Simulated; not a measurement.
# RuSr2H6Mo, r2SCAN: a self-consistent calculation at fixed positions

Program: an electronic-structure code (development build), plane waves with its own PAW datasets. The cell is a crystal's, with a point defect. It was generated, and needn't be a real material.

## Input

Lengths are in Å, energies in eV and positions fractional. Keys for the starting density, mixing and convergence are left out.

```yaml
crystal:
  lattice:
    - [-0.021869, 3.899607, 3.925752]
    - [3.874123, 0.075118, 3.828766]
    - [3.909456, 3.837953, 0.039785]
  atoms:
    - { symbol: Ru, position: [0.993117, 0.004246, 0.003624] }
    - { symbol: Sr, position: [0.240661, 0.248464, 0.260898] }
    - { symbol: Sr, position: [0.750275, 0.747987, 0.754227] }
    - { symbol: H, position: [0.783149, 0.217201, 0.218612] }
    - { symbol: H, position: [0.217738, 0.779838, 0.232399] }
    - { symbol: H, position: [0.225211, 0.773061, 0.776365] }
    - { symbol: H, position: [0.775613, 0.216787, 0.779097] }
    - { symbol: H, position: [0.216182, 0.226806, 0.78342] }
    - { symbol: H, position: [0.777993, 0.775711, 0.221051] }
    - { symbol: Mo, position: [0.419466, 0.482508, 0.514019] }
kpoints:
  mp_grid: { grid: [4, 4, 4], shift: [0.0, 0.0, 0.0] }
magnetization:
  spin_polarized: false
scf:
  occupations: { method: fermi_dirac }
  lower_state_search: "off"
hamiltonian:
  pseudopotentials: { kind: paw }
  xc: r2scan
basis:
  ecutwfc: 500
```

## Result

- Free energy: -18065.4408 eV per cell, -1806.5441 eV per atom (its zero depends on the PAW datasets)
- Energy extrapolated to zero smearing: -18065.3808 eV per cell
- Valence electrons: 56
- k-points at the start of the run: 36
- Spin: not polarised

Electrons near each atom are the smooth valence density's integral over a sphere (radii in Å: Ru 1.40, Sr 1.40, H 0.66, Mo 1.40). The spheres may overlap, only waves up to 11 Å⁻¹ are summed, and the values aren't ionic charges.

| Atom | Electrons |
|---|---|
| Ru 1 | 15.59 |
| Sr 2 | 8.11 |
| Sr 3 | 8.11 |
| H 4 | 0.71 |
| H 5 | 0.73 |
| H 6 | 0.67 |
| H 7 | 0.69 |
| H 8 | 0.76 |
| H 9 | 0.69 |
| Mo 10 | 12.68 |

Long-wave Fourier components of the smooth valence density, as its integral over the cell times exp(-iG·r), in electrons:

| h k l | d, Å | Re | Im |
|---|---|---|---|
| 1 0 0 | 4.531 | 4.84 | -4.66 |
| 1 1 1 | 4.497 | 4.27 | -5.47 |
| 0 0 1 | 4.434 | 2.70 | 0.66 |
| 0 1 0 | 4.380 | 2.98 | -1.48 |
| 0 1 1 | 3.902 | 11.2 | -0.10 |
| 1 1 0 | 3.855 | 9.31 | 5.42 |
| 1 0 1 | 3.829 | 10.2 | 4.45 |
| 2 1 1 | 2.767 | 19.6 | 6.68 |
| 1 0 -1 | 2.763 | 21.9 | 5.40 |
| 1 1 2 | 2.739 | 22.2 | 2.33 |
| 1 -1 0 | 2.728 | 22.3 | 3.64 |
| 1 2 1 | 2.723 | 21.3 | 3.92 |
| 0 1 -1 | 2.670 | 22.1 | 1.75 |
| 1 -1 -1 | 2.361 | 1.87 | -1.97 |

This state isn't known to be the ground state.
